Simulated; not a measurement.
# K2Rh2Sb2, r2SCAN: a self-consistent calculation at fixed positions

Program: an electronic-structure code (development build), plane waves with its own PAW datasets. The cell is a known structure type with other elements put in, then strained and with its atoms displaced. It was generated, and needn't be a real material.

## Input

Lengths are in Å, energies in eV and positions fractional. Keys for the starting density, mixing and convergence are left out.

```yaml
crystal:
  lattice:
    - [4.557218, 0.00017, 0.000312]
    - [-2.278462, 3.946877, -1.2e-05]
    - [0.000722, 0.000386, 10.54066]
  atoms:
    - { symbol: K, position: [0.992606, 0.031549, 0.031063] }
    - { symbol: K, position: [0.061489, 0.011571, 0.48608] }
    - { symbol: Rh, position: [0.308185, 0.654322, 0.784187] }
    - { symbol: Rh, position: [0.713739, 0.336043, 0.234355] }
    - { symbol: Sb, position: [0.436002, 0.77827, 0.203999] }
    - { symbol: Sb, position: [0.617895, 0.320159, 0.782421] }
kpoints:
  mp_grid: { grid: [5, 5, 2], shift: [0.0, 0.0, 0.5] }
magnetization:
  spin_polarized: false
scf:
  occupations: { method: fermi_dirac }
  lower_state_search: "off"
hamiltonian:
  pseudopotentials: { kind: paw }
  xc: r2scan
basis:
  ecutwfc: 500
```

## Result

- Free energy: -28913.1102 eV per cell, -4818.8517 eV per atom (its zero depends on the PAW datasets)
- Energy extrapolated to zero smearing: -28913.0390 eV per cell
- Valence electrons: 82
- k-points at the start of the run: 25
- Spin: not polarised

Electrons near each atom are the smooth valence density's integral over a sphere (radii in Å: K 1.40, Rh 1.40, Sb 1.40). The spheres may overlap, only waves up to 11 Å⁻¹ are summed, and the values aren't ionic charges.

| Atom | Electrons |
|---|---|
| K 1 | 7.93 |
| K 2 | 7.80 |
| Rh 3 | 16.14 |
| Rh 4 | 16.35 |
| Sb 5 | 13.38 |
| Sb 6 | 13.12 |

Long-wave Fourier components of the smooth valence density, as its integral over the cell times exp(-iG·r), in electrons:

| h k l | d, Å | Re | Im |
|---|---|---|---|
| 0 0 1 | 10.541 | 12.0 | -2.39 |
| 0 0 2 | 5.270 | -35.6 | -0.15 |
| 0 1 0 | 3.947 | -4.38 | -1.32 |
| 1 0 0 | 3.947 | -13.5 | 1.51 |
| 1 -1 0 | 3.947 | -13.9 | 0.05 |
| 1 0 1 | 3.696 | 7.51 | -0.02 |
| 0 1 1 | 3.696 | -4.90 | -6.83 |
| 0 1 -1 | 3.696 | -0.53 | 9.69 |
| 1 -1 1 | 3.696 | -5.17 | 7.91 |
| 1 0 -1 | 3.696 | -17.8 | 2.94 |
| 1 -1 -1 | 3.696 | -3.97 | 2.15 |
| 0 0 3 | 3.514 | -24.7 | -4.44 |
| 1 0 2 | 3.159 | 31.6 | -6.00 |
| 0 1 2 | 3.159 | 25.7 | -5.15 |

This state isn't known to be the ground state.
